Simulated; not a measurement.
# Co2Si2O6, LDA: a self-consistent calculation at fixed positions

Program: an electronic-structure code (development build), plane waves with its own PAW datasets. The cell is a known structure type with other elements put in, at an estimated volume. It was generated, and needn't be a real material.

## Input

Lengths are in Å, energies in eV and positions fractional. Keys for the starting density, mixing and convergence are left out.

```yaml
crystal:
  lattice:
    - [2.37003513, 4.10501366, 0.0]
    - [-2.37003513, 4.10501366, 0.0]
    - [0.0, -2.73667577, 4.73622666]
  atoms:
    - { symbol: Co, position: [0.0, 0.0, 0.0] }
    - { symbol: Co, position: [0.5, 0.5, 0.5] }
    - { symbol: Si, position: [0.25, 0.25, 0.75] }
    - { symbol: Si, position: [0.75, 0.75, 0.25] }
    - { symbol: O, position: [0.5288, 0.9712, 0.75] }
    - { symbol: O, position: [0.25, 0.5288, 0.75] }
    - { symbol: O, position: [0.9712, 0.25, 0.75] }
    - { symbol: O, position: [0.4712, 0.0288, 0.25] }
    - { symbol: O, position: [0.75, 0.4712, 0.25] }
    - { symbol: O, position: [0.0288, 0.75, 0.25] }
kpoints:
  mp_grid: { grid: [5, 5, 4], shift: [0.5, 0.5, 0.5] }
magnetization:
  spin_polarized: false
scf:
  occupations: { method: fermi_dirac }
  lower_state_search: "off"
hamiltonian:
  pseudopotentials: { kind: paw }
  xc: lda
basis:
  ecutwfc: 420
```

## Result

- Free energy: -14659.7449 eV per cell, -1465.9745 eV per atom (its zero depends on the PAW datasets)
- Energy extrapolated to zero smearing: -14659.5615 eV per cell
- Valence electrons: 78
- k-points at the start of the run: 30
- Spin: not polarised

Electrons near each atom are the smooth valence density's integral over a sphere (radii in Å: Co 1.39, Si 1.40, O 0.95). The spheres may overlap, only waves up to 11 Å⁻¹ are summed, and the values aren't ionic charges.

| Atom | Electrons |
|---|---|
| Co 1 | 16.69 |
| Co 2 | 16.69 |
| Si 3 | 11.44 |
| Si 4 | 11.44 |
| O 5 | 6.08 |
| O 6 | 6.08 |
| O 7 | 6.08 |
| O 8 | 6.08 |
| O 9 | 6.08 |
| O 10 | 6.08 |

Long-wave Fourier components of the smooth valence density, as the integral over the cell of the density times exp(-iG·r), in electrons:

| h k l | d, Å | Re | Im |
|---|---|---|---|
| 0 1 -1 | 3.554 | 17.7 | 0.00 |
| 1 0 -1 | 3.554 | 17.7 | 0.00 |
| 1 1 0 | 3.554 | 17.6 | 0.00 |
| 1 1 -2 | 2.686 | 30.6 | 0.00 |
| 0 1 1 | 2.686 | 30.6 | 0.00 |
| 1 0 1 | 2.686 | 30.6 | 0.00 |
| 1 2 -1 | 2.370 | 12.8 | 0.00 |
| 1 -1 0 | 2.370 | 12.8 | 0.00 |
| 2 1 -1 | 2.370 | 12.8 | 0.00 |
| 0 0 2 | 2.368 | -2.06 | 0.00 |
| 1 2 -2 | 2.119 | 15.4 | 0.00 |
| 1 2 0 | 2.119 | -15.4 | 0.00 |
| 1 -1 1 | 2.119 | -15.4 | 0.00 |
| 1 -1 -1 | 2.119 | 15.4 | 0.00 |

This state isn't known to be the ground state. Spin polarisation was switched off, and a magnetic state may lie much lower.
